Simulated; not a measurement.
# Sn2P2O6H2, BLYP: a self-consistent calculation at fixed positions

Program: an electronic-structure code (development build), plane waves with its own PAW datasets. The cell is a known structure type with other elements put in, at an estimated volume, with no exact symmetry. It was generated, and needn't be a real material.

## Input

Lengths are in Å, energies in eV and positions fractional. Keys for the starting density, mixing and convergence are left out.

```yaml
crystal:
  lattice:
    - [4.65389369, -0.19001311, 4.2115469]
    - [3.56235886, -6.25803359, 0.2500587]
    - [2.32184301, 0.10463566, -4.12238086]
  atoms:
    - { symbol: Sn, position: [0.761188, 0.27172, 0.825787] }
    - { symbol: Sn, position: [0.029627, 0.726296, 0.58052] }
    - { symbol: P, position: [0.340395, 0.295445, 0.211396] }
    - { symbol: P, position: [0.656537, 0.724078, 0.031879] }
    - { symbol: O, position: [0.573677, 0.156855, 0.196523] }
    - { symbol: O, position: [0.792124, 0.835063, 0.839973] }
    - { symbol: O, position: [0.140624, 0.450146, 0.998572] }
    - { symbol: O, position: [0.599694, 0.567036, 0.911601] }
    - { symbol: O, position: [0.375607, 0.404989, 0.444907] }
    - { symbol: O, position: [0.79958, 0.600225, 0.348061] }
    - { symbol: H, position: [0.255573, 0.148667, 0.379009] }
    - { symbol: H, position: [0.420282, 0.854714, 0.97849] }
kpoints:
  mp_grid: { grid: [4, 3, 4], shift: [0.0, 0.0, 0.0] }
magnetization:
  spin_polarized: false
scf:
  occupations: { method: fermi_dirac }
  lower_state_search: "off"
hamiltonian:
  pseudopotentials: { kind: paw }
  xc: blyp
total_charge: -2
basis:
  ecutwfc: 420
```

## Result

- Free energy: -17031.1202 eV per cell, -1419.2600 eV per atom (its zero depends on the PAW datasets)
- Energy extrapolated to zero smearing: -17031.0434 eV per cell
- Valence electrons: 78
- k-points at the start of the run: 26
- Spin: not polarised

Electrons near each atom are the smooth valence density's integral over a sphere (radii in Å: Sn 1.40, P 1.39, O 0.95, H 0.66). The spheres may overlap, only waves up to 11 Å⁻¹ are summed, and the values aren't ionic charges.

| Atom | Electrons |
|---|---|
| Sn 1 | 12.25 |
| Sn 2 | 12.30 |
| P 3 | 11.10 |
| P 4 | 9.10 |
| O 5 | 6.04 |
| O 6 | 5.81 |
| O 7 | 6.26 |
| O 8 | 6.02 |
| O 9 | 5.97 |
| O 10 | 6.04 |
| H 11 | 0.74 |
| H 12 | 0.87 |

Long-wave Fourier components of the smooth valence density, as its integral over the cell times exp(-iG·r), in electrons:

| h k l | d, Å | Re | Im |
|---|---|---|---|
| 0 1 0 | 6.204 | -17.6 | 0.81 |
| 1 1 0 | 5.604 | -3.73 | 17.9 |
| 1 0 0 | 5.374 | 0.88 | 16.0 |
| 0 0 1 | 4.370 | 5.54 | 6.52 |
| 0 1 1 | 4.279 | -5.96 | -7.65 |
| 1 0 -1 | 4.145 | 1.78 | 0.43 |
| 1 1 -1 | 3.555 | -2.04 | -23.0 |
| 1 2 0 | 3.513 | 1.29 | -9.07 |
| 1 -1 -1 | 3.348 | 0.21 | 18.4 |
| 1 1 1 | 3.347 | 1.09 | 1.42 |
| 1 -1 0 | 3.345 | 1.49 | -9.92 |
| 0 1 -1 | 3.130 | 5.41 | -7.17 |
| 0 2 0 | 3.102 | -13.7 | -0.94 |
| 2 1 0 | 3.058 | 5.58 | 11.6 |

This state isn't known to be the ground state.
